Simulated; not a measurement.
# F6KYCs2, a composed functional: a self-consistent calculation at fixed positions

Program: an electronic-structure code (development build), plane waves with its own PAW datasets. The cell is strained, with displaced atoms. It was generated, and needn't be a real material.

## Input

Lengths are in Å, energies in eV and positions fractional. Keys for the starting density, mixing and convergence are left out.

```yaml
crystal:
  lattice:
    - [-0.015881, 4.919997, 4.877691]
    - [4.718221, 0.032096, 4.829714]
    - [4.756384, 4.910183, -0.006066]
  atoms:
    - { symbol: F, position: [0.773696, 0.226879, 0.224706] }
    - { symbol: F, position: [0.225445, 0.777507, 0.226217] }
    - { symbol: F, position: [0.230726, 0.777768, 0.769019] }
    - { symbol: F, position: [0.77045, 0.225888, 0.777307] }
    - { symbol: F, position: [0.225594, 0.22847, 0.768576] }
    - { symbol: F, position: [0.783099, 0.771041, 0.223727] }
    - { symbol: K, position: [0.500996, 0.503015, 0.497185] }
    - { symbol: "Y", position: [0.995204, 0.002054, 0.998144] }
    - { symbol: Cs, position: [0.251865, 0.245901, 0.254866] }
    - { symbol: Cs, position: [0.750902, 0.75824, 0.749989] }
kpoints:
  mp_grid: { grid: [3, 3, 3], shift: [0.0, 0.5, 0.0] }
magnetization:
  spin_polarized: false
scf:
  occupations: { method: gaussian, width: 0.0443 }
  lower_state_search: "off"
hamiltonian:
  pseudopotentials: { kind: paw }
  xc: { exchange: rpbe, correlation: lda }
basis:
  ecutwfc: 420
```

## Result

- Free energy: -21886.0825 eV per cell, -2188.6083 eV per atom (its zero depends on the PAW datasets)
- Energy extrapolated to zero smearing: -21886.0825 eV per cell
- Valence electrons: 80
- k-points at the start of the run: 14
- Spin: not polarised

Electrons near each atom are the smooth valence density's integral over a sphere (radii in Å: F 0.96, K 1.40, Y 1.40, Cs 1.40). The spheres may overlap, only waves up to 11 Å⁻¹ are summed, and the values aren't ionic charges.

| Atom | Electrons |
|---|---|
| F 1 | 6.75 |
| F 2 | 6.73 |
| F 3 | 6.74 |
| F 4 | 6.73 |
| F 5 | 6.73 |
| F 6 | 6.74 |
| K 7 | 7.87 |
| Y 8 | 9.06 |
| Cs 9 | 6.70 |
| Cs 10 | 6.70 |

Long-wave Fourier components of the smooth valence density, as its integral over the cell times exp(-iG·r), in electrons:

| h k l | d, Å | Re | Im |
|---|---|---|---|
| 1 0 0 | 5.608 | 7.05 | 0.20 |
| 0 0 1 | 5.594 | 6.68 | 0.03 |
| 1 1 1 | 5.583 | 7.10 | 0.23 |
| 0 1 0 | 5.534 | 7.53 | -0.03 |
| 1 0 1 | 4.899 | 17.0 | 0.68 |
| 1 1 0 | 4.856 | 17.1 | 0.18 |
| 0 1 1 | 4.745 | 17.0 | 0.28 |
| 2 1 1 | 3.464 | 8.75 | -0.07 |
| 0 1 -1 | 3.434 | 8.47 | -0.49 |
| 1 1 2 | 3.416 | 8.41 | 0.28 |
| 1 0 -1 | 3.413 | 8.41 | 1.28 |
| 1 -1 0 | 3.400 | 8.31 | -0.26 |
| 1 2 1 | 3.375 | 8.31 | -0.40 |
| 2 1 2 | 2.951 | -0.35 | 0.37 |

This state isn't known to be the ground state.
